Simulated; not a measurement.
# Tb3InN, LDA +U with spin-orbit coupling: a self-consistent calculation at fixed positions

Program: an electronic-structure code (development build), plane waves with its own PAW datasets. The cell is strained, with displaced atoms. It was generated, and needn't be a real material.

## Input

Lengths are in Å, energies in eV and positions fractional. Keys for the starting density, mixing and convergence are left out.

```yaml
crystal:
  lattice:
    - [4.760512, 0.082701, 0.044825]
    - [0.082701, 4.778041, -0.042395]
    - [0.044825, -0.042395, 4.89943]
  atoms:
    - { symbol: Tb, position: [0.508324, 0.506924, 0.994365], spin: 6, spin_axis: [0.00915, -0.00865, 0.99992] }
    - { symbol: Tb, position: [0.989512, 0.499551, 0.505924], spin: 6, spin_axis: [0.00915, -0.00865, 0.99992] }
    - { symbol: Tb, position: [0.52265, 0.990687, 0.483533], spin: 6, spin_axis: [0.00915, -0.00865, 0.99992] }
    - { symbol: In, position: [0.000649, 0.00049, 0.008898] }
    - { symbol: "N", position: [0.505518, 0.492589, 0.480826] }
kpoints:
  mp_grid: { grid: [4, 4, 4], shift: [0.5, 0.0, 0.0] }
magnetization:
  noncollinear: true
  spin_orbit: true
scf:
  occupations: { method: fermi_dirac }
hamiltonian:
  pseudopotentials: { kind: paw_fr }
  xc: lda
  hubbard:
    projectors: all-electron-ortho-atomic
    sites: [{ species: Tb, l: f, u_eff: 2.78 }]
basis:
  ecutwfc: 420
```

## Result

- Free energy: -35070.0027 eV per cell, -7014.0005 eV per atom (its zero depends on the PAW datasets)
- Energy extrapolated to zero smearing: -35069.9515 eV per cell
- Valence electrons: 75
- k-points at the start of the run: 64
- Spin: spinor wavefunctions
- Total spin moment of the cell: about (4.3, 4.1, 15.1) μB

Electrons near each atom are the smooth valence density's integral over a sphere (radii in Å: Tb 1.40, In 1.40, N 1.02). The spheres may overlap, only waves up to 11 Å⁻¹ are summed, and the values aren't ionic charges. The spin moments are the program's own, under a smooth weight round each atom that overlaps its neighbours', so an atom can show some of a neighbour's spin and they needn't add up to the total.

| Atom | Electrons | Spin moment (x, y, z), μB |
|---|---|---|
| Tb 1 | 16.81 | 0.19, 0.03, 5.69 |
| Tb 2 | 16.85 | 0.23, 3.73, 4.31 |
| Tb 3 | 16.84 | 3.63, 0.17, 4.40 |
| In 4 | 11.59 | -0.01, -0.01, -0.02 |
| N 5 | 4.85 | 0.03, 0.04, 0.10 |

Eigenvalues of the Hubbard occupation matrices (spin and orbital together):

- Tb 1 4f: 0.01 0.01 0.01 0.02 0.02 0.04 0.99 0.99 1.00 1.00 1.00 1.00 1.00 1.00
- Tb 2 4f: 0.01 0.01 0.01 0.02 0.02 0.04 0.99 0.99 1.00 1.00 1.00 1.00 1.00 1.00
- Tb 3 4f: 0.01 0.01 0.01 0.01 0.02 0.04 0.99 0.99 1.00 1.00 1.00 1.00 1.00 1.00

Long-wave Fourier components of the smooth valence density, as its integral over the cell times exp(-iG·r), in electrons:

| h k l | d, Å | Re | Im |
|---|---|---|---|
| 0 0 1 | 4.898 | -9.09 | -1.59 |
| 0 1 0 | 4.775 | -9.12 | 1.27 |
| 1 0 0 | 4.758 | -8.97 | 4.05 |
| 0 1 -1 | 3.450 | -0.30 | 2.23 |
| 1 0 1 | 3.446 | -0.36 | -0.83 |
| 1 1 0 | 3.431 | -0.34 | -1.04 |
| 0 1 1 | 3.389 | -0.25 | -2.21 |
| 1 0 -1 | 3.381 | -0.68 | -3.40 |
| 1 -1 0 | 3.313 | -0.12 | 1.26 |
| 1 1 1 | 2.811 | 36.5 | -0.97 |
| 1 1 -1 | 2.809 | 36.1 | -1.59 |
| 1 -1 1 | 2.778 | 36.0 | -1.01 |
| 1 -1 -1 | 2.712 | 34.8 | -1.55 |
| 0 0 2 | 2.449 | 37.4 | 1.94 |

This state isn't known to be the ground state. An open f shell has many self-consistent states, and a run often ends in a higher one.
